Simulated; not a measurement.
# Sb3Tb3Pr2O2I2, r2SCAN: a self-consistent calculation at fixed positions

Program: an electronic-structure code (development build), plane waves with its own PAW datasets. The cell is a stack of two films. It was generated, and needn't be a real material.

## Input

Lengths are in Å, energies in eV and positions fractional. Keys for the starting density, mixing and convergence are left out.

```yaml
crystal:
  lattice:
    - [3.853882, 0.024209, -0.10929]
    - [-0.024209, -4.000702, 0.023014]
    - [-0.581301, -0.12241, 20.54645]
  atoms:
    - { symbol: Sb, position: [0.838824, 0.136901, 0.135412] }
    - { symbol: Sb, position: [0.805459, 0.183296, 0.30047] }
    - { symbol: Sb, position: [0.813529, 0.249929, 0.484877] }
    - { symbol: Tb, position: [0.404826, 0.621982, 0.053258] }
    - { symbol: Tb, position: [0.359053, 0.7094, 0.21475] }
    - { symbol: Tb, position: [0.305965, 0.648904, 0.394729] }
    - { symbol: Pr, position: [0.236238, 0.454647, 0.813386] }
    - { symbol: Pr, position: [0.773431, 0.80959, 0.672646] }
    - { symbol: O, position: [0.854448, 0.390298, 0.738678] }
    - { symbol: O, position: [0.236205, 0.88751, 0.746508] }
    - { symbol: I, position: [0.233712, 0.372644, 0.585764] }
    - { symbol: I, position: [0.816038, 0.851484, 0.900387] }
kpoints:
  mp_grid: { grid: [5, 5, 1], shift: [0.0, 0.5, 0.0] }
magnetization:
  spin_polarized: false
scf:
  occupations: { method: fermi_dirac }
hamiltonian:
  pseudopotentials: { kind: paw }
  xc: r2scan
basis:
  ecutwfc: 500
```

## Result

- Free energy: -79451.9371 eV per cell, -6620.9948 eV per atom (its zero depends on the PAW datasets)
- Energy extrapolated to zero smearing: -79451.3867 eV per cell
- Valence electrons: 174
- k-points at the start of the run: 13
- Spin: not polarised

Electrons near each atom are the smooth valence density's integral over a sphere (radii in Å: Sb 1.40, Tb 1.40, Pr 1.40, O 0.95, I 1.40). The spheres may overlap, only waves up to 11 Å⁻¹ are summed, and the values aren't ionic charges.

| Atom | Electrons |
|---|---|
| Sb 1 | 13.32 |
| Sb 2 | 13.23 |
| Sb 3 | 13.25 |
| Tb 4 | 16.81 |
| Tb 5 | 16.85 |
| Tb 6 | 16.75 |
| Pr 7 | 10.64 |
| Pr 8 | 10.51 |
| O 9 | 5.75 |
| O 10 | 5.69 |
| I 11 | 15.28 |
| I 12 | 15.20 |

Long-wave Fourier components of the smooth valence density, as its integral over the cell times exp(-iG·r), in electrons:

| h k l | d, Å | Re | Im |
|---|---|---|---|
| 0 0 1 | 20.521 | -4.95 | -9.24 |
| 0 0 2 | 10.260 | -11.2 | -5.73 |
| 0 0 3 | 6.840 | -9.34 | -6.89 |
| 0 0 4 | 5.130 | -8.79 | -1.60 |
| 0 0 5 | 4.104 | -2.68 | -6.61 |
| 0 1 0 | 4.000 | -16.0 | 11.3 |
| 0 1 1 | 3.935 | 9.59 | 20.9 |
| 0 1 -1 | 3.918 | 8.30 | 25.4 |
| 1 0 0 | 3.849 | 0.39 | -3.96 |
| 1 0 -1 | 3.822 | -5.69 | -9.03 |
| 1 0 1 | 3.745 | -10.0 | 21.7 |
| 0 1 2 | 3.741 | -18.2 | -4.20 |
| 0 1 -2 | 3.713 | 0.17 | -9.49 |
| 1 0 -2 | 3.673 | 0.89 | -5.32 |

This state isn't known to be the ground state.
